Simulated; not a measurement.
# Zr4B6, a composed functional: a self-consistent calculation at fixed positions

Program: an electronic-structure code (development build), plane waves with its own PAW datasets. The cell is a known structure type with other elements put in, at an estimated volume. It was generated, and needn't be a real material.

## Input

Lengths are in Å, energies in eV and positions fractional. Keys for the starting density, mixing and convergence are left out.

```yaml
crystal:
  lattice:
    - [-3.975239, 0.0, 2.313838]
    - [3.975239, 0.0, 2.313838]
    - [0.0, 5.789857, 2.313838]
  atoms:
    - { symbol: Zr, position: [0.767, 0.125, 0.108] }
    - { symbol: Zr, position: [0.233, 0.875, 0.892] }
    - { symbol: Zr, position: [0.875, 0.017, 0.608] }
    - { symbol: Zr, position: [0.625, 0.483, 0.392] }
    - { symbol: B, position: [0.52, 0.52, 0.0] }
    - { symbol: B, position: [0.27, 0.77, 0.5] }
    - { symbol: B, position: [0.193, 0.567, 0.24] }
    - { symbol: B, position: [0.807, 0.433, 0.76] }
    - { symbol: B, position: [0.317, 0.443, 0.74] }
    - { symbol: B, position: [0.183, 0.057, 0.26] }
kpoints:
  mp_grid: { grid: [5, 5, 3], shift: [0.5, 0.5, 0.0] }
magnetization:
  spin_polarized: false
scf:
  occupations: { method: methfessel_paxton, width: 0.032 }
  lower_state_search: "off"
hamiltonian:
  pseudopotentials: { kind: paw }
  xc: { exchange: rpw86, correlation: pbe }
basis:
  ecutwfc: 420
```

## Result

- Free energy: -17843.7507 eV per cell, -1784.3751 eV per atom (its zero depends on the PAW datasets)
- Energy extrapolated to zero smearing: -17843.7506 eV per cell
- Valence electrons: 66
- k-points at the start of the run: 24
- Spin: not polarised

Electrons near each atom are the smooth valence density's integral over a sphere (radii in Å: Zr 1.40, B 1.15). The spheres may overlap, only waves up to 11 Å⁻¹ are summed, and the values aren't ionic charges.

| Atom | Electrons |
|---|---|
| Zr 1 | 10.63 |
| Zr 2 | 10.63 |
| Zr 3 | 10.63 |
| Zr 4 | 10.63 |
| B 5 | 2.89 |
| B 6 | 2.89 |
| B 7 | 3.07 |
| B 8 | 3.07 |
| B 9 | 3.07 |
| B 10 | 3.07 |

Long-wave Fourier components of the smooth valence density, as its integral over the cell times exp(-iG·r), in electrons:

| h k l | d, Å | Re | Im |
|---|---|---|---|
| 1 0 0 | 3.780 | 0.91 | 5.76 |
| 1 0 1 | 3.780 | 5.76 | -0.91 |
| 0 1 0 | 3.780 | 5.76 | -0.91 |
| 0 1 1 | 3.780 | 0.91 | 5.76 |
| 1 -1 -1 | 3.277 | -10.2 | 0.00 |
| 1 -1 1 | 3.277 | -10.2 | 0.00 |
| 0 0 2 | 2.895 | 2.09 | 0.00 |
| 1 0 2 | 2.777 | 8.18 | -4.50 |
| 1 0 -1 | 2.777 | -4.50 | -8.19 |
| 0 1 2 | 2.777 | -4.50 | -8.18 |
| 0 1 -1 | 2.777 | 8.19 | -4.50 |
| 1 -1 2 | 2.340 | 13.1 | 0.00 |
| 1 -1 -2 | 2.340 | -13.1 | 0.00 |
| 2 -1 0 | 2.256 | -6.61 | 7.13 |

This state isn't known to be the ground state.
